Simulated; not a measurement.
# Sm2Cu2Ga6, revPBE: a self-consistent calculation at fixed positions

Program: an electronic-structure code (development build), plane waves with its own PAW datasets. The cell is strained, with displaced atoms. It was generated, and needn't be a real material.

## Input

Lengths are in Å, energies in eV and positions fractional. Keys for the starting density, mixing and convergence are left out.

```yaml
crystal:
  lattice:
    - [-2.039145, 2.090303, 5.295704]
    - [4.124456, 0.010682, 0.013929]
    - [0.021363, 8.213759, 0.06627]
  atoms:
    - { symbol: Sm, position: [0.308473, 0.164892, 0.923048] }
    - { symbol: Sm, position: [0.286461, 0.131141, 0.430376] }
    - { symbol: Cu, position: [0.051993, 0.524767, 0.230959] }
    - { symbol: Cu, position: [0.042794, 0.532607, 0.738038] }
    - { symbol: Ga, position: [0.799849, 0.400235, 0.546984] }
    - { symbol: Ga, position: [0.787671, 0.38926, 0.046728] }
    - { symbol: Ga, position: [0.812356, 0.920056, 0.294093] }
    - { symbol: Ga, position: [0.798495, 0.905378, 0.801684] }
    - { symbol: Ga, position: [0.510901, 0.759957, 0.626813] }
    - { symbol: Ga, position: [0.466115, 0.733315, 0.147501] }
kpoints:
  mp_grid: { grid: [4, 5, 3], shift: [0.0, 0.0, 0.5] }
magnetization:
  spin_polarized: false
scf:
  occupations: { method: fermi_dirac }
  lower_state_search: "off"
hamiltonian:
  pseudopotentials: { kind: paw }
  xc: revpbe
basis:
  ecutwfc: 420
```

## Result

- Free energy: -52479.1246 eV per cell, -5247.9125 eV per atom (its zero depends on the PAW datasets)
- Energy extrapolated to zero smearing: -52478.3174 eV per cell
- Valence electrons: 148
- k-points at the start of the run: 31
- Spin: not polarised

Electrons near each atom are the smooth valence density's integral over a sphere (radii in Å: Sm 1.40, Cu 1.40, Ga 1.40). The spheres may overlap, only waves up to 11 Å⁻¹ are summed, and the values aren't ionic charges.

| Atom | Electrons |
|---|---|
| Sm 1 | 13.77 |
| Sm 2 | 13.76 |
| Cu 3 | 18.93 |
| Cu 4 | 18.79 |
| Ga 5 | 12.20 |
| Ga 6 | 12.14 |
| Ga 7 | 12.14 |
| Ga 8 | 12.17 |
| Ga 9 | 12.31 |
| Ga 10 | 12.33 |

Long-wave Fourier components of the smooth valence density, as its integral over the cell times exp(-iG·r), in electrons:

| h k l | d, Å | Re | Im |
|---|---|---|---|
| 0 0 1 | 7.614 | -0.12 | -0.52 |
| 1 0 1 | 5.391 | -3.66 | -1.24 |
| 1 0 0 | 5.285 | 17.1 | 7.05 |
| 0 1 0 | 3.851 | -18.0 | 7.32 |
| 1 0 2 | 3.849 | -19.0 | 7.86 |
| 1 -1 0 | 3.834 | -20.8 | 7.69 |
| 0 0 2 | 3.807 | -21.5 | -9.21 |
| 1 0 -1 | 3.735 | 2.75 | -0.41 |
| 0 1 1 | 3.646 | -2.68 | -1.90 |
| 1 -1 1 | 3.624 | 2.19 | 1.05 |
| 0 1 -1 | 3.259 | -2.68 | -2.01 |
| 1 -1 -1 | 3.254 | -3.11 | -1.00 |
| 0 1 2 | 2.917 | 27.3 | -2.43 |
| 1 -1 2 | 2.903 | 27.2 | -2.01 |

This state isn't known to be the ground state.
